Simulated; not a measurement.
# Na4O8Cr2, PBE: a self-consistent calculation at fixed positions

Program: an electronic-structure code (development build), plane waves with its own PAW datasets. The cell matches entry 2107101 of the Crystallography Open Database, at 0.982 times its volume per atom.

## Input

Lengths are in Å, energies in eV and positions fractional. Keys for the starting density, mixing and convergence are left out.

```yaml
crystal:
  lattice:
    - [2.912993, 4.597083, 0.0]
    - [2.912993, -4.597083, 0.0]
    - [0.0, 0.0, -7.101104]
  atoms:
    - { symbol: Na, position: [0.1882, 0.8118, 0.75] }
    - { symbol: Na, position: [0.8118, 0.1882, 0.25] }
    - { symbol: O, position: [0.72758, 0.81244, 0.75] }
    - { symbol: O, position: [0.27242, 0.18756, 0.25] }
    - { symbol: O, position: [0.81244, 0.72758, 0.25] }
    - { symbol: O, position: [0.18756, 0.27242, 0.75] }
    - { symbol: O, position: [0.24929, 0.75071, 0.43598] }
    - { symbol: O, position: [0.75071, 0.24929, 0.93598] }
    - { symbol: O, position: [0.75071, 0.24929, 0.56402] }
    - { symbol: O, position: [0.24929, 0.75071, 0.06402] }
    - { symbol: Na, position: [0.5, 0.5, 0.0] }
    - { symbol: Na, position: [0.5, 0.5, 0.5] }
    - { symbol: Cr, position: [0.85361, 0.14639, 0.75] }
    - { symbol: Cr, position: [0.14639, 0.85361, 0.25] }
kpoints:
  mp_grid: { grid: [4, 4, 3], shift: [0.0, 0.0, 0.5] }
magnetization:
  spin_polarized: false
scf:
  occupations: { method: fermi_dirac }
  lower_state_search: "off"
hamiltonian:
  pseudopotentials: { kind: paw }
  xc: pbe
basis:
  ecutwfc: 420
```

## Result

- Free energy: -17248.2882 eV per cell, -1232.0206 eV per atom (its zero depends on the PAW datasets)
- Energy extrapolated to zero smearing: -17248.2882 eV per cell
- Valence electrons: 112
- k-points at the start of the run: 14
- Spin: not polarised

Electrons near each atom are the smooth valence density's integral over a sphere (radii in Å: Na 1.40, O 0.95, Cr 1.40). The spheres may overlap, only waves up to 11 Å⁻¹ are summed, and the values aren't ionic charges.

| Atom | Electrons |
|---|---|
| Na 1 | 8.30 |
| Na 2 | 8.30 |
| O 3 | 5.71 |
| O 4 | 5.71 |
| O 5 | 5.71 |
| O 6 | 5.71 |
| O 7 | 5.72 |
| O 8 | 5.72 |
| O 9 | 5.72 |
| O 10 | 5.72 |
| Na 11 | 8.38 |
| Na 12 | 8.38 |
| Cr 13 | 17.09 |
| Cr 14 | 17.09 |

Long-wave Fourier components of the smooth valence density, as its integral over the cell times exp(-iG·r), in electrons:

| h k l | d, Å | Re | Im |
|---|---|---|---|
| 0 1 0 | 4.921 | 7.04 | 0.00 |
| 1 0 0 | 4.921 | 7.04 | 0.00 |
| 1 -1 0 | 4.597 | -4.52 | 0.00 |
| 0 1 1 | 4.045 | 12.2 | 0.00 |
| 0 1 -1 | 4.045 | -12.2 | 0.00 |
| 1 0 1 | 4.045 | -12.2 | 0.00 |
| 1 0 -1 | 4.045 | 12.2 | 0.00 |
| 1 -1 1 | 3.859 | -20.5 | 0.00 |
| 1 -1 -1 | 3.859 | 20.5 | 0.00 |
| 0 0 2 | 3.551 | -26.1 | 0.00 |
| 1 1 0 | 2.913 | 44.8 | 0.00 |
| 0 1 2 | 2.879 | -31.0 | 0.00 |
| 0 1 -2 | 2.879 | -31.0 | 0.00 |
| 1 0 2 | 2.879 | -31.0 | 0.00 |

This state isn't known to be the ground state.
